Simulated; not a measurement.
# PbI2, a composed functional: a self-consistent calculation at fixed positions

Program: an electronic-structure code (development build), plane waves with its own PAW datasets. The cell matches entry 1010062 of the Crystallography Open Database, at 0.981 times its volume per atom.

## Input

Lengths are in Å, energies in eV and positions fractional. Keys for the starting density, mixing and convergence are left out.

```yaml
crystal:
  lattice:
    - [4.560077, 0.0, 0.0]
    - [-2.280039, 3.949146, 0.0]
    - [0.0, 0.0, 6.7358]
  atoms:
    - { symbol: Pb, position: [0.0, 0.0, 0.0] }
    - { symbol: I, position: [0.3333, 0.6667, 0.2] }
    - { symbol: I, position: [0.6667, 0.3333, 0.8] }
kpoints:
  mp_grid: { grid: [5, 5, 3], shift: [0.0, 0.0, 0.5] }
magnetization:
  spin_polarized: false
scf:
  occupations: { method: fermi_dirac }
  lower_state_search: "off"
hamiltonian:
  pseudopotentials: { kind: paw }
  xc:
    exchange: { pbe: { weight: 1.0, kappa: 0.987, mu: 0.1416 } }
    correlation: lyp
basis:
  ecutwfc: 420
```

## Result

- Free energy: -26632.8235 eV per cell, -8877.6078 eV per atom (its zero depends on the PAW datasets)
- Energy extrapolated to zero smearing: -26632.8235 eV per cell
- Valence electrons: 48
- k-points at the start of the run: 24
- Spin: not polarised

Electrons near each atom are the smooth valence density's integral over a sphere (radii in Å: Pb 1.40, I 1.40). The spheres may overlap, only waves up to 11 Å⁻¹ are summed, and the values aren't ionic charges.

| Atom | Electrons |
|---|---|
| Pb 1 | 12.06 |
| I 2 | 15.20 |
| I 3 | 15.20 |

Long-wave Fourier components of the smooth valence density, as its integral over the cell times exp(-iG·r), in electrons:

| h k l | d, Å | Re | Im |
|---|---|---|---|
| 0 0 1 | 6.736 | 21.3 | 0.00 |
| 1 0 0 | 3.949 | -2.99 | 0.00 |
| 0 1 0 | 3.949 | -2.99 | 0.00 |
| 1 -1 0 | 3.949 | -3.01 | 0.00 |
| 1 0 1 | 3.407 | -13.5 | 0.00 |
| 1 0 -1 | 3.407 | 23.4 | 0.00 |
| 0 1 1 | 3.407 | 23.4 | 0.00 |
| 0 1 -1 | 3.407 | -13.5 | 0.00 |
| 1 -1 1 | 3.407 | 23.4 | 0.00 |
| 1 -1 -1 | 3.407 | -13.5 | 0.00 |
| 0 0 2 | 3.368 | -9.52 | 0.00 |
| 0 1 2 | 2.563 | 22.2 | 0.00 |
| 0 1 -2 | 2.563 | 4.36 | 0.00 |
| 1 0 2 | 2.563 | 4.36 | 0.00 |

This state isn't known to be the ground state.
